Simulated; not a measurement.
# C2B4Li4, a composed functional: a self-consistent calculation at fixed positions

Program: an electronic-structure code (development build), plane waves with its own PAW datasets. The cell is strained, with displaced atoms. It was generated, and needn't be a real material.

## Input

Lengths are in Å, energies in eV and positions fractional. Keys for the starting density, mixing and convergence are left out.

```yaml
crystal:
  lattice:
    - [4.115146, -8.0e-06, 0.062119]
    - [-8.0e-06, 4.056733, -0.00145]
    - [0.106643, -0.002489, 7.004045]
  atoms:
    - { symbol: C, position: [0.013338, 0.522381, 0.221928] }
    - { symbol: C, position: [0.503828, 0.989478, 0.780065] }
    - { symbol: B, position: [0.264021, 0.500351, 0.04029] }
    - { symbol: B, position: [0.49457, 0.729347, 0.967462] }
    - { symbol: B, position: [0.764301, 0.526175, 0.063816] }
    - { symbol: B, position: [0.510442, 0.242582, 0.943891] }
    - { symbol: Li, position: [0.986322, 0.976813, 0.499036] }
    - { symbol: Li, position: [0.509031, 0.483851, 0.493725] }
    - { symbol: Li, position: [0.53004, 0.006623, 0.212911] }
    - { symbol: Li, position: [0.991978, 0.50172, 0.798508] }
kpoints:
  mp_grid: { grid: [5, 5, 3], shift: [0.0, 0.5, 0.5] }
magnetization:
  spin_polarized: false
scf:
  occupations: { method: cold, width: 0.0192 }
  lower_state_search: "off"
hamiltonian:
  pseudopotentials: { kind: paw }
  xc: { exchange: { b88: 0.28, slater: 0.72 }, correlation: pbe }
basis:
  ecutwfc: 420
```

## Result

- Free energy: -1875.1850 eV per cell, -187.5185 eV per atom (its zero depends on the PAW datasets)
- Energy extrapolated to zero smearing: -1875.1850 eV per cell
- Valence electrons: 32
- k-points at the start of the run: 38
- Spin: not polarised

Electrons near each atom are the smooth valence density's integral over a sphere (radii in Å: C 1.06, B 1.15, Li 1.40). The spheres may overlap, only waves up to 11 Å⁻¹ are summed, and the values aren't ionic charges.

| Atom | Electrons |
|---|---|
| C 1 | 3.76 |
| C 2 | 3.69 |
| B 3 | 3.83 |
| B 4 | 3.83 |
| B 5 | 3.59 |
| B 6 | 3.54 |
| Li 7 | 2.49 |
| Li 8 | 2.43 |
| Li 9 | 2.99 |
| Li 10 | 3.00 |

Long-wave Fourier components of the smooth valence density, as its integral over the cell times exp(-iG·r), in electrons:

| h k l | d, Å | Re | Im |
|---|---|---|---|
| 0 0 1 | 7.002 | 7.54 | -0.42 |
| 1 0 0 | 4.114 | -3.93 | 0.69 |
| 0 1 0 | 4.057 | -4.02 | 1.01 |
| 1 0 1 | 3.595 | -3.11 | -2.79 |
| 0 1 -1 | 3.511 | -3.96 | -2.26 |
| 0 1 1 | 3.509 | -3.04 | 2.98 |
| 0 0 2 | 3.501 | 1.01 | 0.19 |
| 1 0 -1 | 3.501 | -3.41 | 2.17 |
| 1 1 0 | 2.889 | -4.31 | 1.27 |
| 1 -1 0 | 2.889 | -4.16 | -0.07 |
| 1 0 2 | 2.707 | -1.67 | -0.97 |
| 1 -1 1 | 2.691 | -4.69 | 0.47 |
| 1 1 1 | 2.690 | -4.18 | -0.28 |
| 0 1 -2 | 2.651 | -2.45 | -0.42 |

This state isn't known to be the ground state.
